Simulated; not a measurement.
# K2Sb2O6, B3LYP: a self-consistent calculation at fixed positions

Program: an electronic-structure code (development build), plane waves with its own PAW datasets. The cell is strained, with displaced atoms. It was generated, and needn't be a real material.

## Input

Lengths are in Å, energies in eV and positions fractional. Keys for the starting density, mixing and convergence are left out.

```yaml
crystal:
  lattice:
    - [2.056587, -5.111784, 0.031959]
    - [2.094511, -2.042559, -4.443216]
    - [4.692751, 5.156453, -0.060451]
  atoms:
    - { symbol: K, position: [0.727685, 0.637468, 0.081522] }
    - { symbol: K, position: [0.290042, 0.348345, 0.933389] }
    - { symbol: Sb, position: [0.338538, 0.823249, 0.493941] }
    - { symbol: Sb, position: [0.677672, 0.156813, 0.51615] }
    - { symbol: O, position: [0.75224, 0.793344, 0.659007] }
    - { symbol: O, position: [0.118322, 0.115126, 0.669306] }
    - { symbol: O, position: [0.428422, 0.474361, 0.658245] }
    - { symbol: O, position: [0.266073, 0.231653, 0.351162] }
    - { symbol: O, position: [0.847889, 0.904263, 0.347804] }
    - { symbol: O, position: [0.556567, 0.51302, 0.348908] }
kpoints:
  mp_grid: { grid: [3, 2, 2], shift: [0, 0, 0] }
magnetization:
  spin_polarized: false
scf:
  occupations: { method: fermi_dirac }
hamiltonian:
  pseudopotentials: { kind: paw }
  xc: b3lyp
basis:
  ecutwfc: 420
```

## Result

The hybrid ran on the mesh above. Its free energy and density were then corrected to a 4×4×3 mesh, by adding the change that a BLYP run showed between the two meshes.

- Free energy: -19500.2439 eV per cell, -1950.0244 eV per atom (its zero depends on the PAW datasets)
- Valence electrons: 84
- k-points at the start of the run: 8
- Spin: not polarised

Electrons near each atom are the smooth valence density's integral over a sphere (radii in Å: K 1.40, Sb 1.40, O 0.95). The spheres may overlap, only waves up to 11 Å⁻¹ are summed, and the values aren't ionic charges.

| Atom | Electrons |
|---|---|
| K 1 | 7.93 |
| K 2 | 7.95 |
| Sb 3 | 13.51 |
| Sb 4 | 14.25 |
| O 5 | 5.82 |
| O 6 | 5.69 |
| O 7 | 5.77 |
| O 8 | 5.81 |
| O 9 | 5.75 |
| O 10 | 5.82 |

Long-wave Fourier components of the smooth valence density, as its integral over the cell times exp(-iG·r), in electrons:

| h k l | d, Å | Re | Im |
|---|---|---|---|
| 0 0 1 | 6.058 | -30.7 | 0.86 |
| 1 0 -1 | 4.667 | 4.53 | -2.00 |
| 1 1 0 | 4.507 | 2.00 | 2.55 |
| 0 1 0 | 4.450 | 2.62 | -0.81 |
| 1 1 -1 | 4.204 | -15.8 | -2.34 |
| 1 0 0 | 4.151 | -16.0 | 0.95 |
| 0 1 1 | 4.143 | -13.4 | 0.79 |
| 1 0 -2 | 3.365 | -19.8 | 0.83 |
| 1 1 1 | 3.221 | -17.1 | -0.49 |
| 0 1 -1 | 3.207 | -17.6 | -1.81 |
| 0 0 2 | 3.029 | 12.8 | -0.86 |
| 1 1 -2 | 2.906 | 11.3 | 0.79 |
| 0 1 2 | 2.881 | 10.6 | 0.12 |
| 1 0 1 | 2.832 | 12.3 | 0.09 |

This state isn't known to be the ground state.
